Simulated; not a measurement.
# TbPdMoSi2, a composed functional: a self-consistent calculation at fixed positions

Program: an electronic-structure code (development build), plane waves with its own PAW datasets. The cell is a crystal's, with a point defect. It was generated, and needn't be a real material.

## Input

Lengths are in Å, energies in eV and positions fractional. Keys for the starting density, mixing and convergence are left out.

```yaml
crystal:
  lattice:
    - [-0.00018, 4.007713, -0.097157]
    - [4.0167, -0.00018, -0.06211]
    - [2.083929, 2.122133, -5.149497]
  atoms:
    - { symbol: Tb, position: [0.998061, 0.995802, 0.010576] }
    - { symbol: Pd, position: [0.756223, 0.247139, 0.505495] }
    - { symbol: Mo, position: [0.266108, 0.762277, 0.4938] }
    - { symbol: Si, position: [0.391164, 0.391567, 0.231152] }
    - { symbol: Si, position: [0.628348, 0.616202, 0.76978] }
kpoints:
  mp_grid: { grid: [5, 5, 4], shift: [0.0, 0.0, 0.0] }
magnetization:
  spin_polarized: false
scf:
  occupations: { method: fermi_dirac }
  lower_state_search: standard
hamiltonian:
  pseudopotentials: { kind: paw }
  xc: { exchange: r2scan, correlation: pbe }
basis:
  ecutwfc: 500
```

## Result

- Free energy: -23183.4946 eV per cell, -4636.6989 eV per atom (its zero depends on the PAW datasets)
- Energy extrapolated to zero smearing: -23183.4151 eV per cell
- Valence electrons: 59
- k-points at the start of the run: 51
- Spin: not polarised

Electrons near each atom are the smooth valence density's integral over a sphere (radii in Å: Tb 1.40, Pd 1.40, Mo 1.40, Si 1.40). The spheres may overlap, only waves up to 11 Å⁻¹ are summed, and the values aren't ionic charges.

| Atom | Electrons |
|---|---|
| Tb 1 | 16.82 |
| Pd 2 | 17.77 |
| Mo 3 | 13.00 |
| Si 4 | 4.08 |
| Si 5 | 4.04 |

Long-wave Fourier components of the smooth valence density, as its integral over the cell times exp(-iG·r), in electrons:

| h k l | d, Å | Re | Im |
|---|---|---|---|
| 0 0 1 | 5.064 | -10.5 | -0.95 |
| 1 0 1 | 3.786 | 10.2 | -4.55 |
| 0 1 1 | 3.772 | 10.6 | 3.57 |
| 0 1 0 | 3.694 | 11.6 | -3.63 |
| 1 0 0 | 3.665 | 10.2 | 4.38 |
| 1 -1 0 | 2.837 | -5.51 | 0.58 |
| 1 1 1 | 2.834 | -5.45 | 1.15 |
| 1 0 2 | 2.644 | 12.2 | 2.44 |
| 0 1 2 | 2.623 | 10.6 | -4.91 |
| 0 1 -1 | 2.546 | 9.42 | 4.73 |
| 1 1 2 | 2.533 | 26.3 | -2.48 |
| 0 0 2 | 2.532 | 24.8 | -1.52 |
| 1 0 -1 | 2.523 | 11.4 | -3.09 |
| 1 -1 1 | 2.488 | 25.8 | -1.59 |

This state isn't known to be the ground state.
